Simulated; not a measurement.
# Be2B, a composed functional: a self-consistent calculation at fixed positions

Program: an electronic-structure code (development build), plane waves with its own PAW datasets. The cell is a known structure type with other elements put in, at an estimated volume. It was generated, and needn't be a real material.

## Input

Lengths are in Å, energies in eV and positions fractional. Keys for the starting density, mixing and convergence are left out.

```yaml
crystal:
  lattice:
    - [0.0, 2.126055, 2.126055]
    - [2.126055, 0.0, 2.126055]
    - [2.126055, 2.126055, 0.0]
  atoms:
    - { symbol: Be, position: [0.25, 0.25, 0.25] }
    - { symbol: Be, position: [0.75, 0.75, 0.75] }
    - { symbol: B, position: [0.0, 0.0, 0.0] }
kpoints:
  mp_grid: { grid: [4, 4, 4], shift: [0, 0, 0] }
magnetization:
  spin_polarized: false
scf:
  occupations: { method: fermi_dirac }
hamiltonian:
  pseudopotentials: { kind: paw }
  xc:
    exchange: pbe
    correlation: pbe
    exx: { coeff: 0.102, omega: 0.255 }
basis:
  ecutwfc: 420
```

## Result

The hybrid ran on the mesh above. Its free energy and density were then corrected to a 7×7×7 mesh, by adding the change that a PBE run showed between the two meshes.

- Free energy: -340.8381 eV per cell, -113.6127 eV per atom (its zero depends on the PAW datasets)
- Valence electrons: 7
- k-points at the start of the run: 8
- Spin: not polarised

Electrons near each atom are the smooth valence density's integral over a sphere (radii in Å: Be 1.31, B 1.15). The spheres may overlap, only waves up to 11 Å⁻¹ are summed, and the values aren't ionic charges.

| Atom | Electrons |
|---|---|
| Be 1 | 3.32 |
| Be 2 | 3.32 |
| B 3 | 3.53 |

Long-wave Fourier components of the smooth valence density, as its integral over the cell times exp(-iG·r), in electrons:

| h k l | d, Å | Re | Im |
|---|---|---|---|
| 0 0 1 | 2.455 | 1.05 | 0.00 |
| 0 1 0 | 2.455 | 1.05 | 0.00 |
| 1 0 0 | 2.455 | 1.05 | 0.00 |
| 1 1 1 | 2.455 | 1.05 | 0.00 |
| 0 1 1 | 2.126 | 0.35 | 0.00 |
| 1 0 1 | 2.126 | 0.35 | 0.00 |
| 1 1 0 | 2.126 | 0.35 | 0.00 |
| 0 1 -1 | 1.503 | -0.07 | 0.00 |
| 1 0 -1 | 1.503 | -0.07 | 0.00 |
| 1 1 2 | 1.503 | -0.07 | 0.00 |
| 1 -1 0 | 1.503 | -0.07 | 0.00 |
| 1 2 1 | 1.503 | -0.07 | 0.00 |
| 2 1 1 | 1.503 | -0.07 | 0.00 |
| 1 1 -1 | 1.282 | -0.08 | 0.00 |

This state isn't known to be the ground state.
